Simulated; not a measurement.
# O2Sb4Ba4Mn4, PBE: a self-consistent calculation at fixed positions

Program: an electronic-structure code (development build), plane waves with its own PAW datasets. The cell matches entry 7221468 of the Crystallography Open Database, at 1.021 times its volume per atom.

## Input

Lengths are in Å, energies in eV and positions fractional. Keys for the starting density, mixing and convergence are left out.

```yaml
crystal:
  lattice:
    - [4.743145, 0.0, 0.0]
    - [-2.371572, 4.107684, 0.0]
    - [0.0, 0.0, 20.181024]
  atoms:
    - { symbol: O, position: [0.3333, 0.6667, 0.75] }
    - { symbol: O, position: [0.6666, 0.3333, 0.25] }
    - { symbol: Sb, position: [0.3333, 0.6667, 0.3873] }
    - { symbol: Sb, position: [0.6666, 0.3333, 0.8873] }
    - { symbol: Sb, position: [0.3333, 0.6667, 0.1127] }
    - { symbol: Sb, position: [0.6667, 0.3334, 0.6127] }
    - { symbol: Ba, position: [0.0, 0.0, 0.25] }
    - { symbol: Ba, position: [0.0, 0.0, 0.75] }
    - { symbol: Ba, position: [0.0, 0.0, 0.0] }
    - { symbol: Ba, position: [0.0, 0.0, 0.5] }
    - { symbol: Mn, position: [0.3333, 0.6667, 0.6495] }
    - { symbol: Mn, position: [0.6666, 0.3333, 0.1495] }
    - { symbol: Mn, position: [0.3333, 0.6667, 0.8505] }
    - { symbol: Mn, position: [0.6667, 0.3334, 0.3505] }
kpoints:
  mp_grid: { grid: [5, 5, 1], shift: [0.0, 0.0, 0.0] }
magnetization:
  spin_polarized: false
scf:
  occupations: { method: fermi_dirac }
  lower_state_search: "off"
hamiltonian:
  pseudopotentials: { kind: paw }
  xc: pbe
basis:
  ecutwfc: 420
```

## Result

- Free energy: -66467.9982 eV per cell, -4747.7142 eV per atom (its zero depends on the PAW datasets)
- Energy extrapolated to zero smearing: -66467.5359 eV per cell
- Valence electrons: 172
- k-points at the start of the run: 13
- Spin: not polarised

Electrons near each atom are the smooth valence density's integral over a sphere (radii in Å: O 0.95, Sb 1.40, Ba 1.40, Mn 1.40). The spheres may overlap, only waves up to 11 Å⁻¹ are summed, and the values aren't ionic charges.

| Atom | Electrons |
|---|---|
| O 1 | 5.58 |
| O 2 | 5.58 |
| Sb 3 | 13.11 |
| Sb 4 | 13.11 |
| Sb 5 | 13.11 |
| Sb 6 | 13.11 |
| Ba 7 | 7.38 |
| Ba 8 | 7.38 |
| Ba 9 | 7.35 |
| Ba 10 | 7.35 |
| Mn 11 | 14.22 |
| Mn 12 | 14.22 |
| Mn 13 | 14.22 |
| Mn 14 | 14.22 |

Long-wave Fourier components of the smooth valence density, as its integral over the cell times exp(-iG·r), in electrons:

| h k l | d, Å | Re | Im |
|---|---|---|---|
| 0 0 2 | 10.091 | -20.5 | 0.00 |
| 0 0 4 | 5.045 | -52.1 | 0.00 |
| 1 0 0 | 4.108 | -30.1 | -0.01 |
| 0 1 0 | 4.108 | -30.1 | 0.01 |
| 1 -1 0 | 4.108 | -30.1 | -0.02 |
| 1 0 1 | 4.025 | 17.9 | 0.00 |
| 1 0 -1 | 4.025 | -17.9 | -0.01 |
| 0 1 1 | 4.025 | -17.9 | 0.00 |
| 0 1 -1 | 4.025 | 17.9 | -0.01 |
| 1 -1 1 | 4.025 | -17.9 | -0.01 |
| 1 -1 -1 | 4.025 | 17.9 | 0.01 |
| 1 0 2 | 3.804 | 8.75 | 0.00 |
| 1 0 -2 | 3.804 | 8.75 | 0.00 |
| 0 1 2 | 3.804 | 8.75 | 0.00 |

This state isn't known to be the ground state.
